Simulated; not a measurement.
# Ni3Al3Tm3, a composed functional: a self-consistent calculation at fixed positions

Program: an electronic-structure code (development build), plane waves with its own PAW datasets. The cell is a known structure type with other elements put in, at an estimated volume. It was generated, and needn't be a real material.

## Input

Lengths are in Å, energies in eV and positions fractional. Keys for the starting density, mixing and convergence are left out.

```yaml
crystal:
  lattice:
    - [6.731893, 0.0, 0.0]
    - [-3.365947, 5.829995, 0.0]
    - [0.0, 0.0, 3.878493]
  atoms:
    - { symbol: Ni, position: [0.0, 0.0, 0.5] }
    - { symbol: Al, position: [0.2458, 0.0, 0.0] }
    - { symbol: Al, position: [0.7542, 0.7542, 0.0] }
    - { symbol: Al, position: [0.0, 0.2458, 0.0] }
    - { symbol: Ni, position: [0.3333, 0.6667, 0.0] }
    - { symbol: Ni, position: [0.6667, 0.3333, 0.0] }
    - { symbol: Tm, position: [0.5489, 0.0, 0.5] }
    - { symbol: Tm, position: [0.4511, 0.4511, 0.5] }
    - { symbol: Tm, position: [0.0, 0.5489, 0.5] }
kpoints:
  mp_grid: { grid: [3, 3, 5], shift: [0.0, 0.0, 0.5] }
magnetization:
  spin_polarized: false
scf:
  occupations: { method: fermi_dirac, width: 0.0511 }
hamiltonian:
  pseudopotentials: { kind: paw }
  xc: { exchange: r2scan, correlation: pbe }
basis:
  ecutwfc: 500
```

## Result

- Free energy: -57917.3663 eV per cell, -6435.2629 eV per atom (its zero depends on the PAW datasets)
- Energy extrapolated to zero smearing: -57917.2130 eV per cell
- Valence electrons: 132
- k-points at the start of the run: 23 (the crystal's symmetry wasn't imposed)
- Spin: not polarised

Electrons near each atom are the smooth valence density's integral over a sphere (radii in Å: Ni 1.38, Al 1.40, Tm 1.40). The spheres may overlap, only waves up to 11 Å⁻¹ are summed, and the values aren't ionic charges.

| Atom | Electrons |
|---|---|
| Ni 1 | 17.80 |
| Al 2 | 2.27 |
| Al 3 | 2.27 |
| Al 4 | 2.27 |
| Ni 5 | 17.82 |
| Ni 6 | 17.82 |
| Tm 7 | 20.99 |
| Tm 8 | 21.00 |
| Tm 9 | 20.99 |

Long-wave Fourier components of the smooth valence density, as its integral over the cell times exp(-iG·r), in electrons:

| h k l | d, Å | Re | Im |
|---|---|---|---|
| 0 1 0 | 5.830 | -16.4 | 0.00 |
| 1 -1 0 | 5.830 | -16.4 | 0.00 |
| 1 0 0 | 5.830 | -16.4 | 0.00 |
| 0 0 1 | 3.878 | -35.1 | 0.00 |
| 1 -2 0 | 3.366 | 24.0 | 18.2 |
| 1 1 0 | 3.366 | 24.0 | 18.2 |
| 2 -1 0 | 3.366 | 24.0 | -18.2 |
| 0 1 1 | 3.229 | -12.8 | 0.00 |
| 0 1 -1 | 3.229 | -12.8 | 0.00 |
| 1 -1 1 | 3.229 | -12.8 | 0.00 |
| 1 -1 -1 | 3.229 | -12.8 | 0.00 |
| 1 0 1 | 3.229 | -12.8 | 0.00 |
| 1 0 -1 | 3.229 | -12.8 | 0.00 |
| 0 2 0 | 2.915 | 40.4 | 0.00 |

This state isn't known to be the ground state.
